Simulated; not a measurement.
# Se4TiZr, PBE +U: a self-consistent calculation at fixed positions

Program: an electronic-structure code (development build), plane waves with its own PAW datasets. The cell is strained, with displaced atoms. It was generated, and needn't be a real material.

## Input

Lengths are in Å, energies in eV and positions fractional. Keys for the starting density, mixing and convergence are left out.

```yaml
crystal:
  lattice:
    - [6.188857, 0.028861, -0.004056]
    - [0.017359, 3.728139, 0.01]
    - [-0.004123, 0.016899, 6.298948]
  atoms:
    - { symbol: Se, position: [0.22338, 0.987904, 0.322269] }
    - { symbol: Se, position: [0.743016, 0.997177, 0.641334] }
    - { symbol: Ti, position: [0.980259, 0.983046, 0.993747] }
    - { symbol: Se, position: [0.253516, 0.505146, 0.822074] }
    - { symbol: Se, position: [0.765422, 0.523502, 0.15578] }
    - { symbol: Zr, position: [0.005137, 0.45409, 0.498159] }
kpoints:
  mp_grid: { grid: [3, 5, 3], shift: [0.0, 0.0, 0.5] }
magnetization:
  spin_polarized: true
scf:
  occupations: { method: fermi_dirac, width: 0.0231 }
hamiltonian:
  pseudopotentials: { kind: paw }
  xc: pbe
  hubbard:
    projectors: all-electron-ortho-atomic
    sites:
      - { species: Ti, l: d, u_eff: 5.68 }
      - { species: Se, l: p, u_eff: 0.0 }
    v: [{ species: [Ti, Se], l: [d, p], v: 0.62, r_cut: 2.883 }]
basis:
  ecutwfc: 420
```

## Result

- Free energy: -28562.4474 eV per cell, -4760.4079 eV per atom (its zero depends on the PAW datasets)
- Energy extrapolated to zero smearing: -28562.4474 eV per cell
- Valence electrons: 88
- k-points at the start of the run: 23
- Spin: collinear, with every site's spin moment under 0.01 μB

Electrons near each atom are the smooth valence density's integral over a sphere (radii in Å: Se 1.40, Ti 1.40, Zr 1.40). The spheres may overlap, only waves up to 11 Å⁻¹ are summed, and the values aren't ionic charges.

| Atom | Electrons |
|---|---|
| Se 1 | 15.24 |
| Se 2 | 15.15 |
| Ti 3 | 10.73 |
| Se 4 | 15.07 |
| Se 5 | 15.20 |
| Zr 6 | 10.24 |

Long-wave Fourier components of the smooth valence density, as its integral over the cell times exp(-iG·r), in electrons:

| h k l | d, Å | Re | Im |
|---|---|---|---|
| 0 0 1 | 6.299 | -0.64 | -0.46 |
| 1 0 0 | 6.189 | 22.8 | 1.06 |
| 1 0 -1 | 4.418 | -0.10 | 3.81 |
| 1 0 1 | 4.412 | 1.41 | -3.17 |
| 0 1 0 | 3.728 | 1.32 | 2.16 |
| 0 1 1 | 3.216 | -8.28 | 1.35 |
| 1 1 0 | 3.207 | 1.11 | 0.74 |
| 0 1 -1 | 3.201 | -11.5 | 5.11 |
| 1 -1 0 | 3.180 | 2.74 | 2.16 |
| 0 0 2 | 3.149 | -6.82 | -3.03 |
| 2 0 0 | 3.094 | -30.3 | -0.59 |
| 1 1 1 | 2.862 | -25.4 | -0.10 |
| 1 1 -1 | 2.853 | 45.5 | -0.46 |
| 1 -1 -1 | 2.845 | 47.8 | -3.62 |

This state isn't known to be the ground state.
